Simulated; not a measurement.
# Eu4, LDA: a self-consistent calculation at fixed positions

Program: an electronic-structure code (development build), plane waves with its own PAW datasets. The cell is a known structure type with other elements put in, at an estimated volume. It was generated, and needn't be a real material.

## Input

Lengths are in Å, energies in eV and positions fractional. Keys for the starting density, mixing and convergence are left out.

```yaml
crystal:
  lattice:
    - [1.867145, 3.233988, 0.0]
    - [-1.867145, 3.233988, 0.0]
    - [0.0, 0.0, 12.09291]
  atoms:
    - { symbol: Eu, position: [0.0, 0.0, 0.0] }
    - { symbol: Eu, position: [0.0, 0.0, 0.5] }
    - { symbol: Eu, position: [0.33333, 0.33334, 0.75] }
    - { symbol: Eu, position: [0.66666, 0.66667, 0.25] }
kpoints:
  mp_grid: { grid: [6, 6, 2], shift: [0.0, 0.0, 0.5] }
magnetization:
  spin_polarized: false
scf:
  occupations: { method: fermi_dirac }
  lower_state_search: "off"
hamiltonian:
  pseudopotentials: { kind: paw }
  xc: lda
basis:
  ecutwfc: 420
```

## Result

- Free energy: -34237.3268 eV per cell, -8559.3317 eV per atom (its zero depends on the PAW datasets)
- Energy extrapolated to zero smearing: -34235.6433 eV per cell
- Valence electrons: 68
- k-points at the start of the run: 7
- Spin: not polarised

Electrons near each atom are the smooth valence density's integral over a sphere (radii in Å: Eu 1.40). The spheres may overlap, only waves up to 11 Å⁻¹ are summed, and the values aren't ionic charges.

| Atom | Electrons |
|---|---|
| Eu 1 | 14.76 |
| Eu 2 | 14.76 |
| Eu 3 | 14.75 |
| Eu 4 | 14.75 |

Long-wave Fourier components of the smooth valence density, as its integral over the cell times exp(-iG·r), in electrons:

| h k l | d, Å | Re | Im |
|---|---|---|---|
| 0 1 0 | 3.234 | 10.2 | 0.00 |
| 1 1 0 | 3.234 | 10.2 | 0.00 |
| 1 0 0 | 3.234 | 10.2 | 0.00 |
| 0 1 1 | 3.124 | 17.2 | 0.00 |
| 0 1 -1 | 3.124 | -17.2 | 0.00 |
| 1 1 1 | 3.124 | -17.2 | 0.00 |
| 1 1 -1 | 3.124 | 17.2 | 0.00 |
| 1 0 1 | 3.124 | 17.2 | 0.00 |
| 1 0 -1 | 3.124 | -17.2 | 0.00 |
| 0 0 4 | 3.023 | 38.6 | 0.00 |
| 0 1 2 | 2.852 | 27.5 | 0.00 |
| 0 1 -2 | 2.852 | 27.5 | 0.00 |
| 1 1 2 | 2.852 | 27.5 | 0.00 |
| 1 1 -2 | 2.852 | 27.5 | 0.00 |

This state isn't known to be the ground state.
